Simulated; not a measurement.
# TeNi3O6Pb2I4, r2SCAN: a self-consistent calculation at fixed positions

Program: an electronic-structure code (development build), plane waves with its own PAW datasets. The cell is a stack of two films. It was generated, and needn't be a real material.

## Input

Lengths are in Å, energies in eV and positions fractional. Keys for the starting density, mixing and convergence are left out.

```yaml
crystal:
  lattice:
    - [5.177311, 0.05709, 0.138017]
    - [-2.366607, 4.416621, -0.005107]
    - [0.479935, 0.243908, 17.464309]
  atoms:
    - { symbol: Te, position: [0.957315, 0.045221, 0.265501] }
    - { symbol: Ni, position: [0.324514, 0.713683, 0.127266] }
    - { symbol: Ni, position: [0.502156, 0.302333, 0.211008] }
    - { symbol: O, position: [0.579309, 0.529894, 0.102] }
    - { symbol: O, position: [0.507004, 0.950763, 0.014379] }
    - { symbol: O, position: [0.680864, 0.04856, 0.183601] }
    - { symbol: Ni, position: [0.868585, 0.995445, 0.071396] }
    - { symbol: O, position: [0.244446, 0.472909, 0.238008] }
    - { symbol: O, position: [0.035796, 0.424834, 0.043916] }
    - { symbol: O, position: [0.149274, 0.981528, 0.158925] }
    - { symbol: Pb, position: [0.033626, 0.106312, 0.79884] }
    - { symbol: Pb, position: [0.684549, 0.459579, 0.458384] }
    - { symbol: I, position: [0.346341, 0.775126, 0.3691] }
    - { symbol: I, position: [0.017454, 0.121367, 0.548159] }
    - { symbol: I, position: [0.354286, 0.786034, 0.711183] }
    - { symbol: I, position: [0.693514, 0.446578, 0.891612] }
kpoints:
  mp_grid: { grid: [4, 4, 1], shift: [0.0, 0.0, 0.0] }
magnetization:
  spin_polarized: false
scf:
  occupations: { method: gaussian, width: 0.0197 }
  lower_state_search: "off"
hamiltonian:
  pseudopotentials: { kind: paw }
  xc: r2scan
basis:
  ecutwfc: 500
```

## Result

- Free energy: -81883.6944 eV per cell, -5117.7309 eV per atom (its zero depends on the PAW datasets)
- Energy extrapolated to zero smearing: -81883.6922 eV per cell
- Valence electrons: 202
- k-points at the start of the run: 10
- Spin: not polarised

Electrons near each atom are the smooth valence density's integral over a sphere (radii in Å: Te 1.40, Ni 1.38, O 0.95, Pb 1.40, I 1.40). The spheres may overlap, only waves up to 11 Å⁻¹ are summed, and the values aren't ionic charges.

| Atom | Electrons |
|---|---|
| Te 1 | 14.12 |
| Ni 2 | 17.50 |
| Ni 3 | 17.78 |
| O 4 | 5.44 |
| O 5 | 5.31 |
| O 6 | 5.64 |
| Ni 7 | 17.30 |
| O 8 | 5.66 |
| O 9 | 5.35 |
| O 10 | 5.61 |
| Pb 11 | 11.74 |
| Pb 12 | 11.76 |
| I 13 | 15.09 |
| I 14 | 15.05 |
| I 15 | 15.08 |
| I 16 | 14.99 |

Long-wave Fourier components of the smooth valence density, as its integral over the cell times exp(-iG·r), in electrons:

| h k l | d, Å | Re | Im |
|---|---|---|---|
| 0 0 1 | 17.441 | 26.5 | -46.5 |
| 0 0 2 | 8.720 | -17.2 | -27.7 |
| 0 0 3 | 5.814 | -31.8 | -17.0 |
| 1 0 0 | 4.584 | -5.47 | -5.61 |
| 1 0 1 | 4.501 | -11.4 | 26.3 |
| 0 1 0 | 4.441 | 18.7 | -0.51 |
| 1 0 -1 | 4.369 | -0.16 | -2.14 |
| 0 0 4 | 4.360 | 0.29 | -3.27 |
| 1 -1 0 | 4.352 | 6.95 | 20.9 |
| 0 1 1 | 4.331 | 0.02 | -2.96 |
| 0 1 -1 | 4.277 | 1.44 | 5.52 |
| 1 -1 1 | 4.254 | 5.93 | 0.19 |
| 1 -1 -1 | 4.192 | -7.39 | 7.47 |
| 1 0 2 | 4.162 | -1.68 | 26.0 |

This state isn't known to be the ground state.
